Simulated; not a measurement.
# K2Er2Te4, PBE +U: a self-consistent calculation at fixed positions

Program: an electronic-structure code (development build), plane waves with its own PAW datasets. The cell matches entry 2000778 of the Crystallography Open Database, at 0.985 times its volume per atom.

## Input

Lengths are in Å, energies in eV and positions fractional. Keys for the starting density, mixing and convergence are left out.

```yaml
crystal:
  lattice:
    - [4.388352, 7.600844, 0.0]
    - [-2.194176, 3.800422, 0.0]
    - [0.0, -2.533611, 8.050287]
  atoms:
    - { symbol: K, position: [0.25, 0.5, 0.5] }
    - { symbol: K, position: [0.75, 0.5, 0.5] }
    - { symbol: Er, position: [0.0, 0.0, 0.0], spin: 3.0 }
    - { symbol: Er, position: [0.5, 0.0, 0.0], spin: -3.0 }
    - { symbol: Te, position: [0.131765, 0.26353, 0.79059] }
    - { symbol: Te, position: [0.631765, 0.26353, 0.79059] }
    - { symbol: Te, position: [0.368235, 0.73647, 0.20941] }
    - { symbol: Te, position: [0.868235, 0.73647, 0.20941] }
kpoints:
  mp_grid: { grid: [3, 5, 3], shift: [0.0, 0.0, 0.5] }
magnetization:
  spin_polarized: true
scf:
  occupations: { method: fermi_dirac }
hamiltonian:
  pseudopotentials: { kind: paw }
  xc: pbe
  hubbard:
    sites: [{ species: Er, l: f, u_eff: 4.14 }]
    projectors: all-electron-ortho-atomic
basis:
  ecutwfc: 420
```

## Result

- Free energy: -55179.3243 eV per cell, -6897.4155 eV per atom (its zero depends on the PAW datasets)
- Energy extrapolated to zero smearing: -55179.2901 eV per cell
- Valence electrons: 126
- k-points at the start of the run: 23
- Spin: collinear
- Total spin moment of the cell: about 0.0 μB

Electrons near each atom are the smooth valence density's integral over a sphere (radii in Å: K 1.40, Er 1.40, Te 1.40). The spheres may overlap, only waves up to 11 Å⁻¹ are summed, and the values aren't ionic charges. The spin moments are the program's own, from other spheres that don't overlap.

| Atom | Electrons | Spin moment, μB |
|---|---|---|
| K 1 | 7.85 | 0.00 |
| K 2 | 7.85 | 0.00 |
| Er 3 | 19.78 | 2.88 |
| Er 4 | 19.78 | -2.88 |
| Te 5 | 14.25 | 0.00 |
| Te 6 | 14.25 | 0.00 |
| Te 7 | 14.25 | 0.00 |
| Te 8 | 14.25 | 0.00 |

Long-wave Fourier components of the smooth valence density, as its integral over the cell times exp(-iG·r), in electrons:

| h k l | d, Å | Re | Im |
|---|---|---|---|
| 0 0 1 | 8.050 | 39.5 | 0.00 |
| 0 0 2 | 4.025 | 5.11 | 0.00 |
| 2 0 0 | 3.754 | 16.7 | 0.00 |
| 2 1 -1 | 3.754 | 16.7 | 0.00 |
| 0 1 0 | 3.754 | 16.7 | 0.00 |
| 2 0 -1 | 3.625 | 0.49 | 0.00 |
| 2 1 0 | 3.625 | 0.48 | 0.00 |
| 0 1 -1 | 3.625 | 0.48 | 0.00 |
| 2 0 1 | 3.216 | 78.4 | 0.00 |
| 0 1 1 | 3.216 | 78.4 | 0.00 |
| 2 1 -2 | 3.216 | 78.4 | 0.00 |
| 0 1 -2 | 2.987 | 3.06 | 0.00 |
| 2 1 1 | 2.987 | 3.09 | 0.00 |
| 2 0 -2 | 2.987 | 3.09 | 0.00 |

This state isn't known to be the ground state. An open f shell has many self-consistent states, and a run often ends in a higher one.
